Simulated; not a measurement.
# Bi, a composed functional: a self-consistent calculation at fixed positions

Program: an electronic-structure code (development build), plane waves with its own PAW datasets. The system is an isolated atom, molecule or cluster in a periodic box.

## Input

Lengths are in Å, energies in eV and positions fractional. Keys for the starting density, mixing and convergence are left out.

```yaml
crystal:
  lattice:
    - [11.444796, 0.0, 0.0]
    - [0.0, 8.558995, 0.0]
    - [0.0, 0.0, 10.545271]
  atoms:
    - { symbol: Bi, position: [0.659236, 0.343982, 0.428771] }
kpoints:
  mp_grid: { grid: [1, 1, 1], shift: [0.0, 0.0, 0.0] }
magnetization:
  spin_polarized: false
scf:
  occupations: { method: cold, width: 0.0154 }
  lower_state_search: "off"
hamiltonian:
  pseudopotentials: { kind: paw }
  xc: { exchange: { b88: 0.12, pbe: 0.88 }, correlation: lyp }
basis:
  ecutwfc: 420
```

## Result

- Free energy: -12382.8190 eV per cell, -12382.8190 eV per atom (its zero depends on the PAW datasets)
- Energy extrapolated to zero smearing: -12382.8140 eV per cell
- Valence electrons: 15
- k-points at the start of the run: 1
- Spin: not polarised

Electrons near each atom are the smooth valence density's integral over a sphere (radii in Å: Bi 1.40). The spheres may overlap, only waves up to 11 Å⁻¹ are summed, and the values aren't ionic charges.

| Atom | Electrons |
|---|---|
| Bi 1 | 12.63 |

Long-wave Fourier components of the smooth valence density, as its integral over the cell times exp(-iG·r), in electrons:

| h k l | d, Å | Re | Im |
|---|---|---|---|
| 1 0 0 | 11.445 | -7.65 | 11.9 |
| 0 0 1 | 10.545 | -12.7 | -6.08 |
| 0 1 0 | 8.559 | -7.57 | -11.3 |
| 1 0 1 | 7.755 | 11.3 | -6.99 |
| 1 0 -1 | 7.755 | 1.63 | -13.2 |
| 1 1 0 | 6.854 | 12.9 | -0.26 |
| 1 -1 0 | 6.854 | -5.14 | -11.8 |
| 0 1 1 | 6.646 | 1.82 | 12.7 |
| 0 1 -1 | 6.646 | 11.0 | 6.50 |
| 1 1 1 | 5.747 | -11.1 | -5.05 |
| 1 1 -1 | 5.747 | -10.9 | 5.49 |
| 1 -1 1 | 5.747 | -0.46 | 12.2 |
| 1 -1 -1 | 5.747 | 9.21 | 7.96 |
| 2 0 0 | 5.722 | -5.06 | -11.0 |

This state isn't known to be the ground state.
